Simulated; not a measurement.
# Cd4As6F2, r2SCAN: a self-consistent calculation at fixed positions

Program: an electronic-structure code (development build), plane waves with its own PAW datasets. The cell is a known structure type with other elements put in, then strained and with its atoms displaced. It was generated, and needn't be a real material.

## Input

Lengths are in Å, energies in eV and positions fractional. Keys for the starting density, mixing and convergence are left out.

```yaml
crystal:
  lattice:
    - [4.098978, 4.436487, 0.065028]
    - [3.849386, -4.216661, 0.118069]
    - [1.32818, 0.085676, -7.579847]
  atoms:
    - { symbol: Cd, position: [0.158001, 0.850812, 0.9927] }
    - { symbol: Cd, position: [0.848831, 0.150536, 0.504236] }
    - { symbol: Cd, position: [0.654957, 0.366618, 0.901314] }
    - { symbol: Cd, position: [0.369, 0.644482, 0.416203] }
    - { symbol: As, position: [0.171844, 0.07945, 0.684433] }
    - { symbol: As, position: [0.090192, 0.168262, 0.166497] }
    - { symbol: As, position: [0.050954, 0.444856, 0.968268] }
    - { symbol: As, position: [0.452014, 0.030693, 0.469213] }
    - { symbol: As, position: [0.402322, 0.316238, 0.24091] }
    - { symbol: As, position: [0.32619, 0.392806, 0.735543] }
    - { symbol: F, position: [0.631911, 0.86655, 0.962248] }
    - { symbol: F, position: [0.880672, 0.616836, 0.46558] }
kpoints:
  mp_grid: { grid: [3, 3, 3], shift: [0.5, 0.5, 0.0] }
magnetization:
  spin_polarized: false
scf:
  occupations: { method: fermi_dirac, width: 0.0485 }
  lower_state_search: "off"
hamiltonian:
  pseudopotentials: { kind: paw }
  xc: r2scan
basis:
  ecutwfc: 500
```

## Result

- Free energy: -63876.7636 eV per cell, -5323.0636 eV per atom (its zero depends on the PAW datasets)
- Energy extrapolated to zero smearing: -63876.7636 eV per cell
- Valence electrons: 184
- k-points at the start of the run: 14
- Spin: not polarised

Electrons near each atom are the smooth valence density's integral over a sphere (radii in Å: Cd 1.40, As 1.40, F 0.96). The spheres may overlap, only waves up to 11 Å⁻¹ are summed, and the values aren't ionic charges.

| Atom | Electrons |
|---|---|
| Cd 1 | 18.95 |
| Cd 2 | 18.72 |
| Cd 3 | 18.74 |
| Cd 4 | 18.95 |
| As 5 | 14.76 |
| As 6 | 14.75 |
| As 7 | 14.64 |
| As 8 | 14.57 |
| As 9 | 14.53 |
| As 10 | 14.71 |
| F 11 | 6.62 |
| F 12 | 6.63 |

Long-wave Fourier components of the smooth valence density, as its integral over the cell times exp(-iG·r), in electrons:

| h k l | d, Å | Re | Im |
|---|---|---|---|
| 0 0 1 | 7.608 | -0.06 | 3.67 |
| 1 0 0 | 5.973 | -1.23 | -35.7 |
| 0 1 0 | 5.662 | 0.57 | -34.7 |
| 1 0 1 | 5.007 | 13.3 | 0.35 |
| 0 1 1 | 4.773 | -9.30 | -2.08 |
| 1 0 -1 | 4.440 | 24.0 | -7.97 |
| 0 1 -1 | 4.342 | -20.7 | 4.14 |
| 1 -1 0 | 4.321 | 4.96 | -0.06 |
| 1 1 0 | 3.926 | 21.0 | -6.29 |
| 0 0 2 | 3.804 | 39.1 | 20.8 |
| 1 -1 1 | 3.780 | 12.9 | -25.6 |
| 1 -1 -1 | 3.735 | -9.52 | -25.0 |
| 1 1 1 | 3.722 | -0.09 | 0.50 |
| 1 0 2 | 3.404 | -1.26 | -0.89 |

This state isn't known to be the ground state.
